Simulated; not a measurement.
# Ru3S2Sn2, a composed functional: a self-consistent calculation at fixed positions

Program: an electronic-structure code (development build), plane waves with its own PAW datasets. The cell is a known structure type with other elements put in, at an estimated volume. It was generated, and needn't be a real material.

## Input

Lengths are in Å, energies in eV and positions fractional. Keys for the starting density, mixing and convergence are left out.

```yaml
crystal:
  lattice:
    - [2.704528, 4.684375, 0.0]
    - [-2.704528, 4.684375, 0.0]
    - [0.0, -3.122914, 4.417991]
  atoms:
    - { symbol: Ru, position: [0.0, 0.0, 0.5] }
    - { symbol: Ru, position: [0.5, 0.0, 0.5] }
    - { symbol: Ru, position: [0.0, 0.5, 0.5] }
    - { symbol: S, position: [0.283, 0.283, 0.849] }
    - { symbol: S, position: [0.717, 0.717, 0.151] }
    - { symbol: Sn, position: [0.5, 0.5, 0.5] }
    - { symbol: Sn, position: [0.0, 0.0, 0.0] }
kpoints:
  mp_grid: { grid: [4, 4, 4], shift: [0.0, 0.0, 0.0] }
magnetization:
  spin_polarized: false
scf:
  occupations: { method: cold, width: 0.017 }
  lower_state_search: "off"
hamiltonian:
  pseudopotentials: { kind: paw }
  xc: { exchange: { b88: 0.7, pbe: 0.3 }, correlation: lyp }
basis:
  ecutwfc: 420
```

## Result

- Free energy: -31541.6776 eV per cell, -4505.9539 eV per atom (its zero depends on the PAW datasets)
- Energy extrapolated to zero smearing: -31541.6774 eV per cell
- Valence electrons: 88
- k-points at the start of the run: 13
- Spin: not polarised

Electrons near each atom are the smooth valence density's integral over a sphere (radii in Å: Ru 1.40, S 1.32, Sn 1.40). The spheres may overlap, only waves up to 11 Å⁻¹ are summed, and the values aren't ionic charges.

| Atom | Electrons |
|---|---|
| Ru 1 | 15.83 |
| Ru 2 | 15.83 |
| Ru 3 | 15.83 |
| S 4 | 5.98 |
| S 5 | 5.98 |
| Sn 6 | 12.45 |
| Sn 7 | 12.43 |

Long-wave Fourier components of the smooth valence density, as its integral over the cell times exp(-iG·r), in electrons:

| h k l | d, Å | Re | Im |
|---|---|---|---|
| 0 0 1 | 4.418 | -32.9 | 0.00 |
| 0 1 0 | 4.417 | 10.9 | 0.00 |
| 1 0 0 | 4.417 | 10.9 | 0.00 |
| 1 1 -1 | 4.417 | 10.9 | 0.00 |
| 0 1 -1 | 3.825 | 1.26 | 0.00 |
| 1 1 0 | 3.825 | 1.26 | 0.00 |
| 1 0 -1 | 3.825 | 1.26 | 0.00 |
| 0 1 1 | 2.705 | 8.94 | 0.00 |
| 1 0 1 | 2.705 | 8.94 | 0.00 |
| 1 1 -2 | 2.705 | 8.94 | 0.00 |
| 1 2 -1 | 2.704 | 10.2 | 0.00 |
| 1 -1 0 | 2.704 | 10.2 | 0.00 |
| 2 1 -1 | 2.704 | 10.2 | 0.00 |
| 0 1 -2 | 2.307 | 4.50 | 0.00 |

This state isn't known to be the ground state.
